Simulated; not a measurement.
# YSn2In2, a composed functional: a self-consistent calculation at fixed positions

Program: an electronic-structure code (development build), plane waves with its own PAW datasets. The cell is a known structure type with other elements put in, then strained and with its atoms displaced. It was generated, and needn't be a real material.

## Input

Lengths are in Å, energies in eV and positions fractional. Keys for the starting density, mixing and convergence are left out.

```yaml
crystal:
  lattice:
    - [4.76444, 0.000453, -0.000779]
    - [-2.381828, 4.137901, -0.012358]
    - [-0.001241, -0.02345, 7.616669]
  atoms:
    - { symbol: "Y", position: [0.983151, 0.973118, 0.014498] }
    - { symbol: Sn, position: [0.346047, 0.625006, 0.281898] }
    - { symbol: Sn, position: [0.636818, 0.369975, 0.743706] }
    - { symbol: In, position: [0.394018, 0.690815, 0.629743] }
    - { symbol: In, position: [0.704813, 0.342791, 0.399451] }
kpoints:
  mp_grid: { grid: [4, 4, 3], shift: [0.0, 0.5, 0.0] }
magnetization:
  spin_polarized: false
scf:
  occupations: { method: fermi_dirac }
  lower_state_search: "off"
hamiltonian:
  pseudopotentials: { kind: paw }
  xc: { exchange: r2scan, correlation: pbe }
basis:
  ecutwfc: 500
```

## Result

- Free energy: -27158.3623 eV per cell, -5431.6725 eV per atom (its zero depends on the PAW datasets)
- Energy extrapolated to zero smearing: -27158.3201 eV per cell
- Valence electrons: 65
- k-points at the start of the run: 24
- Spin: not polarised

Electrons near each atom are the smooth valence density's integral over a sphere (radii in Å: Y 1.40, Sn 1.40, In 1.40). The spheres may overlap, only waves up to 11 Å⁻¹ are summed, and the values aren't ionic charges.

| Atom | Electrons |
|---|---|
| Y 1 | 8.61 |
| Sn 2 | 12.41 |
| Sn 3 | 12.48 |
| In 4 | 11.60 |
| In 5 | 11.53 |

Long-wave Fourier components of the smooth valence density, as its integral over the cell times exp(-iG·r), in electrons:

| h k l | d, Å | Re | Im |
|---|---|---|---|
| 0 0 1 | 7.617 | -11.1 | 1.00 |
| 0 1 0 | 4.138 | -16.2 | 1.86 |
| 1 0 0 | 4.129 | -15.8 | 3.28 |
| 1 -1 0 | 4.129 | -4.91 | 1.25 |
| 0 0 2 | 3.808 | -10.3 | 1.49 |
| 0 1 -1 | 3.646 | 10.4 | 0.26 |
| 1 0 -1 | 3.635 | 20.0 | 3.88 |
| 1 -1 1 | 3.634 | 21.4 | -0.62 |
| 0 1 1 | 3.627 | 17.0 | 0.35 |
| 1 -1 -1 | 3.626 | 4.26 | -3.86 |
| 1 0 1 | 3.625 | 8.21 | -6.12 |
| 0 1 -2 | 2.811 | 3.96 | 2.90 |
| 1 0 -2 | 2.804 | 21.2 | 1.27 |
| 1 -1 2 | 2.803 | 13.8 | -5.35 |

This state isn't known to be the ground state.
